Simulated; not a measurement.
# Cl6Be2, r2SCAN: a self-consistent calculation at fixed positions

Program: an electronic-structure code (development build), plane waves with its own PAW datasets. The cell is a known structure type with other elements put in, at an estimated volume. It was generated, and needn't be a real material.

## Input

Lengths are in Å, energies in eV and positions fractional. Keys for the starting density, mixing and convergence are left out.

```yaml
crystal:
  lattice:
    - [6.914986, 0.0, 0.0]
    - [-3.457493, 5.988554, 0.0]
    - [0.0, 0.0, 3.947406]
  atoms:
    - { symbol: Cl, position: [0.3877, 0.3019, 0.25] }
    - { symbol: Cl, position: [0.0858, 0.3877, 0.75] }
    - { symbol: Cl, position: [0.6981, 0.0858, 0.25] }
    - { symbol: Cl, position: [0.6123, 0.6981, 0.75] }
    - { symbol: Cl, position: [0.9142, 0.6123, 0.25] }
    - { symbol: Cl, position: [0.3019, 0.9142, 0.75] }
    - { symbol: Be, position: [0.3333, 0.6667, 0.25] }
    - { symbol: Be, position: [0.6666, 0.3333, 0.75] }
kpoints:
  mp_grid: { grid: [3, 3, 5], shift: [0.0, 0.0, 0.5] }
magnetization:
  spin_polarized: false
scf:
  occupations: { method: fermi_dirac }
  lower_state_search: "off"
hamiltonian:
  pseudopotentials: { kind: paw }
  xc: r2scan
basis:
  ecutwfc: 500
```

## Result

- Free energy: -6688.9732 eV per cell, -836.1217 eV per atom (its zero depends on the PAW datasets)
- Energy extrapolated to zero smearing: -6688.8022 eV per cell
- Valence electrons: 46
- k-points at the start of the run: 15
- Spin: not polarised

Electrons near each atom are the smooth valence density's integral over a sphere (radii in Å: Cl 1.28, Be 1.31). The spheres may overlap, only waves up to 11 Å⁻¹ are summed, and the values aren't ionic charges.

| Atom | Electrons |
|---|---|
| Cl 1 | 6.09 |
| Cl 2 | 6.09 |
| Cl 3 | 6.09 |
| Cl 4 | 6.09 |
| Cl 5 | 6.09 |
| Cl 6 | 6.09 |
| Be 7 | 0.89 |
| Be 8 | 0.89 |

Long-wave Fourier components of the smooth valence density, as its integral over the cell times exp(-iG·r), in electrons:

| h k l | d, Å | Re | Im |
|---|---|---|---|
| 0 1 0 | 5.989 | -3.75 | 0.00 |
| 1 0 0 | 5.989 | -3.75 | 0.00 |
| 1 -1 0 | 5.989 | -3.75 | 0.00 |
| 1 1 0 | 3.458 | -8.57 | 0.00 |
| 1 -2 0 | 3.458 | -8.57 | 0.00 |
| 2 -1 0 | 3.458 | -8.57 | 0.00 |
| 0 1 1 | 3.296 | -5.80 | 0.00 |
| 0 1 -1 | 3.296 | 5.80 | 0.00 |
| 1 0 1 | 3.296 | 5.80 | 0.00 |
| 1 0 -1 | 3.296 | -5.80 | 0.00 |
| 1 -1 1 | 3.296 | -5.80 | 0.00 |
| 1 -1 -1 | 3.296 | 5.80 | 0.00 |
| 0 2 0 | 2.994 | -1.25 | 0.00 |
| 2 0 0 | 2.994 | -1.25 | 0.00 |

This state isn't known to be the ground state.
